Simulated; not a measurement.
# TiCs2I6, a composed functional +U: a self-consistent calculation at fixed positions

Program: an electronic-structure code (development build), plane waves with its own PAW datasets. The cell is a known structure type with other elements put in, at an estimated volume. It was generated, and needn't be a real material.

## Input

Lengths are in Å, energies in eV and positions fractional. Keys for the starting density, mixing and convergence are left out.

```yaml
crystal:
  lattice:
    - [-4.47221235, 4.47221235, 4.59811326]
    - [4.47221235, -4.47221235, 4.59811326]
    - [4.47221235, 4.47221235, -4.59811326]
  atoms:
    - { symbol: Ti, position: [0.0, 0.0, 0.0] }
    - { symbol: Cs, position: [0.75, 0.25, 0.5] }
    - { symbol: Cs, position: [0.25, 0.75, 0.5] }
    - { symbol: I, position: [0.79379, 0.79379, 0.58758] }
    - { symbol: I, position: [0.79379, 0.20621, 0.0] }
    - { symbol: I, position: [0.20621, 0.20621, 0.41242] }
    - { symbol: I, position: [0.20621, 0.79379, 0.0] }
    - { symbol: I, position: [0.65006, 0.65006, 0.0] }
    - { symbol: I, position: [0.34994, 0.34994, 0.0] }
kpoints:
  mp_grid: { grid: [3, 3, 3], shift: [0.5, 0.5, 0.5] }
magnetization:
  spin_polarized: false
scf:
  occupations: { method: fermi_dirac, width: 0.0109 }
  lower_state_search: "off"
hamiltonian:
  pseudopotentials: { kind: paw }
  xc: { exchange: { rpbe: 0.44, pbe: 0.56 }, correlation: lyp }
  hubbard:
    projectors: all-electron-ortho-atomic
    sites: [{ species: Ti, l: d, u: 4.87, j: 0.81 }]
basis:
  ecutwfc: 420
```

## Result

- Free energy: -58924.3484 eV per cell, -6547.1498 eV per atom (its zero depends on the PAW datasets)
- Energy extrapolated to zero smearing: -58924.3463 eV per cell
- Valence electrons: 132
- k-points at the start of the run: 6
- Spin: not polarised

Electrons near each atom are the smooth valence density's integral over a sphere (radii in Å: Ti 1.40, Cs 1.40, I 1.40). The spheres may overlap, only waves up to 11 Å⁻¹ are summed, and the values aren't ionic charges.

| Atom | Electrons |
|---|---|
| Ti 1 | 10.81 |
| Cs 2 | 6.68 |
| Cs 3 | 6.68 |
| I 4 | 15.21 |
| I 5 | 15.21 |
| I 6 | 15.21 |
| I 7 | 15.21 |
| I 8 | 15.13 |
| I 9 | 15.13 |

Eigenvalues of the Hubbard occupation matrices (for one spin):

- Ti 1 3d: 0.08 0.08 0.10 0.43 0.61

Long-wave Fourier components of the smooth valence density, as the integral over the cell of the density times exp(-iG·r), in electrons:

| h k l | d, Å | Re | Im |
|---|---|---|---|
| 0 1 0 | 6.412 | 9.06 | 0.00 |
| 0 1 -1 | 6.412 | 9.06 | 0.00 |
| 1 0 0 | 6.412 | 9.06 | 0.00 |
| 1 0 -1 | 6.412 | 9.06 | 0.00 |
| 0 0 1 | 6.325 | 31.2 | 0.00 |
| 1 -1 0 | 6.325 | 31.2 | 0.00 |
| 1 1 -1 | 4.598 | 43.5 | 0.00 |
| 1 -1 1 | 4.472 | 0.78 | 0.00 |
| 1 -1 -1 | 4.472 | 0.78 | 0.00 |
| 0 2 -1 | 3.719 | 12.8 | 0.00 |
| 1 1 0 | 3.719 | 12.8 | 0.00 |
| 1 1 -2 | 3.719 | 12.8 | 0.00 |
| 2 0 -1 | 3.719 | 12.8 | 0.00 |
| 0 1 1 | 3.668 | -16.6 | 0.00 |

This state isn't known to be the ground state.
